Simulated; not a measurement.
# Fe2O4H2, r2SCAN: a self-consistent calculation at fixed positions

Program: an electronic-structure code (development build), plane waves with its own PAW datasets. The cell is strained, with displaced atoms. It was generated, and needn't be a real material.

## Input

Lengths are in Å, energies in eV and positions fractional. Keys for the starting density, mixing and convergence are left out.

```yaml
crystal:
  lattice:
    - [4.861647, 0.055631, -0.048005]
    - [0.049941, 4.375057, 0.044077]
    - [-0.029112, 0.029776, 2.945707]
  atoms:
    - { symbol: Fe, position: [0.993619, 0.279493, 0.98583] }
    - { symbol: Fe, position: [0.491411, 0.718773, 0.502236] }
    - { symbol: O, position: [0.346124, 0.50192, 0.051852] }
    - { symbol: O, position: [0.861501, 0.503512, 0.49844] }
    - { symbol: O, position: [0.663788, 0.017184, 0.003424] }
    - { symbol: O, position: [0.151695, 0.990395, 0.479814] }
    - { symbol: H, position: [0.521428, 0.244371, 0.008375] }
    - { symbol: H, position: [0.020336, 0.766579, 0.46212] }
kpoints:
  mp_grid: { grid: [4, 4, 6], shift: [0.5, 0.5, 0.5] }
magnetization:
  spin_polarized: true
  magnetic_field: -4.31
scf:
  occupations: { method: fermi_dirac }
hamiltonian:
  pseudopotentials: { kind: paw }
  xc: r2scan
basis:
  ecutwfc: 500
```

## Result

- Free energy: -11277.9584 eV per cell, -1409.7448 eV per atom (its zero depends on the PAW datasets)
- Energy extrapolated to zero smearing: -11277.9576 eV per cell
- Valence electrons: 58
- k-points at the start of the run: 48
- Spin: collinear
- Total spin moment of the cell: about 0.0 μB

Electrons near each atom are the smooth valence density's integral over a sphere (radii in Å: Fe 1.40, O 0.95, H 0.66). The spheres may overlap, only waves up to 11 Å⁻¹ are summed, and the values aren't ionic charges. The spin moments are the program's own, from other spheres that don't overlap.

| Atom | Electrons | Spin moment, μB |
|---|---|---|
| Fe 1 | 16.21 | 3.65 |
| Fe 2 | 16.05 | -3.61 |
| O 3 | 5.85 | -0.13 |
| O 4 | 5.86 | 0.12 |
| O 5 | 5.77 | -0.03 |
| O 6 | 5.81 | 0.04 |
| H 7 | 0.72 | 0.00 |
| H 8 | 0.73 | 0.00 |

Long-wave Fourier components of the smooth valence density, as the integral over the cell of the density times exp(-iG·r), in electrons:

| h k l | d, Å | Re | Im |
|---|---|---|---|
| 1 0 0 | 4.860 | 0.77 | -0.27 |
| 0 1 0 | 4.373 | -4.85 | -0.10 |
| 1 1 0 | 3.289 | 2.00 | -20.9 |
| 1 -1 0 | 3.214 | -1.77 | 21.7 |
| 0 0 1 | 2.945 | -0.25 | -1.15 |
| 1 0 -1 | 2.541 | 11.7 | 0.34 |
| 1 0 1 | 2.496 | 8.81 | 2.62 |
| 0 1 1 | 2.466 | 1.14 | -20.4 |
| 2 0 0 | 2.430 | 15.3 | 2.03 |
| 0 1 -1 | 2.420 | -0.52 | -21.1 |
| 1 -1 -1 | 2.203 | -2.83 | 11.8 |
| 1 1 1 | 2.196 | -1.39 | 9.89 |
| 1 1 -1 | 2.192 | -4.62 | 11.8 |
| 0 2 0 | 2.187 | -3.90 | -0.70 |

This state isn't known to be the ground state.
